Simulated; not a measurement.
# LiAl2O6Br, a composed functional: a self-consistent calculation at fixed positions

Program: an electronic-structure code (development build), plane waves with its own PAW datasets. The cell is a known structure type with other elements put in, then strained and with its atoms displaced. It was generated, and needn't be a real material.

## Input

Lengths are in Å, energies in eV and positions fractional. Keys for the starting density, mixing and convergence are left out.

```yaml
crystal:
  lattice:
    - [5.328106, -0.071781, 0.03976]
    - [-2.726217, 4.565358, 0.032362]
    - [0.055794, 0.08465, 7.172152]
  atoms:
    - { symbol: Li, position: [0.976508, 0.99771, 0.008772] }
    - { symbol: Al, position: [0.317973, 0.675297, 0.998265] }
    - { symbol: Al, position: [0.686495, 0.308337, 0.011734] }
    - { symbol: O, position: [0.957384, 0.599037, 0.088184] }
    - { symbol: O, position: [0.384797, 0.362957, 0.128781] }
    - { symbol: O, position: [0.65575, 0.037279, 0.121886] }
    - { symbol: O, position: [0.369001, 0.004573, 0.88637] }
    - { symbol: O, position: [0.643633, 0.659593, 0.878178] }
    - { symbol: O, position: [0.960999, 0.34016, 0.839801] }
    - { symbol: Br, position: [0.993788, 0.99532, 0.497528] }
kpoints:
  mp_grid: { grid: [4, 4, 3], shift: [0.5, 0.0, 0.0] }
magnetization:
  spin_polarized: false
scf:
  occupations: { method: fermi_dirac, width: 0.1074 }
  lower_state_search: "off"
hamiltonian:
  pseudopotentials: { kind: paw }
  xc: { exchange: r2scan, correlation: pbe }
basis:
  ecutwfc: 500
```

## Result

- Free energy: -7482.0969 eV per cell, -748.2097 eV per atom (its zero depends on the PAW datasets)
- Energy extrapolated to zero smearing: -7481.9089 eV per cell
- Valence electrons: 52
- k-points at the start of the run: 24
- Spin: not polarised

Electrons near each atom are the smooth valence density's integral over a sphere (radii in Å: Li 1.40, Al 1.40, O 0.95, Br 1.40). The spheres may overlap, only waves up to 11 Å⁻¹ are summed, and the values aren't ionic charges.

| Atom | Electrons |
|---|---|
| Li 1 | 3.28 |
| Al 2 | 3.25 |
| Al 3 | 5.88 |
| O 4 | 5.79 |
| O 5 | 5.47 |
| O 6 | 5.73 |
| O 7 | 5.62 |
| O 8 | 5.44 |
| O 9 | 5.49 |
| Br 10 | 5.67 |

Long-wave Fourier components of the smooth valence density, as its integral over the cell times exp(-iG·r), in electrons:

| h k l | d, Å | Re | Im |
|---|---|---|---|
| 0 0 1 | 7.170 | 25.3 | 1.08 |
| 1 -1 0 | 4.647 | 0.95 | -0.68 |
| 1 0 0 | 4.537 | 2.24 | 4.51 |
| 0 1 0 | 4.527 | 2.86 | -2.29 |
| 1 -1 1 | 3.902 | -7.11 | -3.02 |
| 1 -1 -1 | 3.897 | -5.11 | -0.45 |
| 1 0 1 | 3.878 | -5.25 | 4.54 |
| 0 1 1 | 3.870 | -5.65 | -0.40 |
| 1 0 -1 | 3.791 | -5.22 | 1.15 |
| 0 1 -1 | 3.788 | -2.90 | -0.56 |
| 0 0 2 | 3.585 | 8.31 | -0.31 |
| 1 0 2 | 2.848 | 4.55 | 0.45 |
| 0 1 2 | 2.843 | 2.16 | 4.49 |
| 1 -1 2 | 2.841 | 2.71 | -2.76 |

This state isn't known to be the ground state.
